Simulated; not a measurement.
# S4Rb4Mn2, r2SCAN: a self-consistent calculation at fixed positions

Program: an electronic-structure code (development build), plane waves with its own PAW datasets. The cell is strained, with displaced atoms. It was generated, and needn't be a real material.

## Input

Lengths are in Å, energies in eV and positions fractional. Keys for the starting density, mixing and convergence are left out.

```yaml
crystal:
  lattice:
    - [-0.008503, -0.044452, 6.335823]
    - [7.149333, -0.013357, -0.009616]
    - [3.566591, 6.527308, -3.219114]
  atoms:
    - { symbol: S, position: [0.88058, 0.284952, 0.796019] }
    - { symbol: S, position: [0.087714, 0.741176, 0.177621] }
    - { symbol: S, position: [0.576329, 0.088464, 0.182684] }
    - { symbol: S, position: [0.398121, 0.894419, 0.814394] }
    - { symbol: Rb, position: [0.169873, 0.192607, 0.312569] }
    - { symbol: Rb, position: [0.849841, 0.790758, 0.705819] }
    - { symbol: Rb, position: [0.368088, 0.490034, 0.717962] }
    - { symbol: Rb, position: [0.646373, 0.512538, 0.296542] }
    - { symbol: Mn, position: [0.25375, 0.99865, 0.997017] }
    - { symbol: Mn, position: [0.771887, 0.981614, 0.014425] }
kpoints:
  mp_grid: { grid: [3, 3, 3], shift: [0.5, 0.5, 0.0] }
magnetization:
  spin_polarized: false
scf:
  occupations: { method: fermi_dirac, width: 0.0274 }
  lower_state_search: "off"
hamiltonian:
  pseudopotentials: { kind: paw }
  xc: r2scan
basis:
  ecutwfc: 500
```

## Result

- Free energy: -24549.2974 eV per cell, -2454.9297 eV per atom (its zero depends on the PAW datasets)
- Energy extrapolated to zero smearing: -24549.2875 eV per cell
- Valence electrons: 90
- k-points at the start of the run: 14
- Spin: not polarised

Electrons near each atom are the smooth valence density's integral over a sphere (radii in Å: S 1.32, Rb 1.40, Mn 1.40). The spheres may overlap, only waves up to 11 Å⁻¹ are summed, and the values aren't ionic charges.

| Atom | Electrons |
|---|---|
| S 1 | 5.30 |
| S 2 | 5.45 |
| S 3 | 5.35 |
| S 4 | 5.33 |
| Rb 5 | 7.47 |
| Rb 6 | 7.47 |
| Rb 7 | 7.48 |
| Rb 8 | 7.48 |
| Mn 9 | 14.45 |
| Mn 10 | 14.48 |

Long-wave Fourier components of the smooth valence density, as its integral over the cell times exp(-iG·r), in electrons:

| h k l | d, Å | Re | Im |
|---|---|---|---|
| 0 0 1 | 6.511 | 27.0 | -0.10 |
| 0 1 0 | 6.277 | 24.1 | 2.56 |
| 0 1 1 | 6.257 | 24.3 | 0.39 |
| 1 0 -1 | 5.729 | 0.79 | -0.54 |
| 1 0 0 | 5.665 | -0.50 | -0.01 |
| 1 -1 -1 | 4.748 | 1.43 | 0.69 |
| 1 1 0 | 4.735 | 0.33 | -0.78 |
| 1 1 -1 | 3.854 | 3.58 | -0.24 |
| 1 -1 -2 | 3.851 | -3.78 | -0.40 |
| 1 -1 0 | 3.822 | 7.66 | -2.96 |
| 1 1 1 | 3.806 | -1.57 | 2.72 |
| 0 1 -1 | 3.717 | 32.1 | 4.80 |
| 0 1 2 | 3.704 | 33.9 | -1.47 |
| 1 0 -2 | 3.605 | -1.29 | 0.07 |

This state isn't known to be the ground state.
